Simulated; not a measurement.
# MoF, a composed functional: a self-consistent calculation at fixed positions

Program: an electronic-structure code (development build), plane waves with its own PAW datasets. The cell is a known structure type with other elements put in, at an estimated volume. It was generated, and needn't be a real material.

## Input

Lengths are in Å, energies in eV and positions fractional. Keys for the starting density, mixing and convergence are left out.

```yaml
crystal:
  lattice:
    - [1.52095555, 2.63436849, 0.0]
    - [-1.52095555, 2.63436849, 0.0]
    - [0.0, 0.0, 2.97048665]
  atoms:
    - { symbol: Mo, position: [0.0, 0.0, 0.0] }
    - { symbol: F, position: [0.66667, 0.66663, 0.5] }
kpoints:
  mp_grid: { grid: [7, 7, 6], shift: [0.0, 0.0, 0.5] }
magnetization:
  spin_polarized: false
scf:
  occupations: { method: fermi_dirac, width: 0.0258 }
  lower_state_search: "off"
hamiltonian:
  pseudopotentials: { kind: paw }
  xc: { exchange: { rpbe: 0.66, b88: 0.34 }, correlation: pbe }
basis:
  ecutwfc: 420
```

## Result

- Free energy: -5772.2815 eV per cell, -2886.1408 eV per atom (its zero depends on the PAW datasets)
- Energy extrapolated to zero smearing: -5772.2786 eV per cell
- Valence electrons: 21
- k-points at the start of the run: 48
- Spin: not polarised

Electrons near each atom are the smooth valence density's integral over a sphere (radii in Å: Mo 1.40, F 0.96). The spheres may overlap, only waves up to 11 Å⁻¹ are summed, and the values aren't ionic charges.

| Atom | Electrons |
|---|---|
| Mo 1 | 12.60 |
| F 2 | 6.75 |

Long-wave Fourier components of the smooth valence density, as its integral over the cell times exp(-iG·r), in electrons:

| h k l | d, Å | Re | Im |
|---|---|---|---|
| 0 0 1 | 2.970 | 2.41 | 0.00 |
| 0 1 0 | 2.634 | 4.17 | 4.21 |
| 1 1 0 | 2.634 | 4.17 | -4.21 |
| 1 0 0 | 2.634 | 4.17 | 4.21 |
| 0 1 1 | 1.971 | 6.20 | -3.41 |
| 0 1 -1 | 1.971 | 6.20 | -3.41 |
| 1 1 1 | 1.971 | 6.20 | 3.41 |
| 1 1 -1 | 1.971 | 6.20 | 3.41 |
| 1 0 1 | 1.971 | 6.20 | -3.41 |
| 1 0 -1 | 1.971 | 6.20 | -3.41 |
| 1 2 0 | 1.521 | 5.11 | 0.00 |
| 1 -1 0 | 1.521 | 5.11 | 0.00 |
| 2 1 0 | 1.521 | 5.11 | 0.00 |
| 0 0 2 | 1.485 | 5.00 | 0.00 |

This state isn't known to be the ground state.
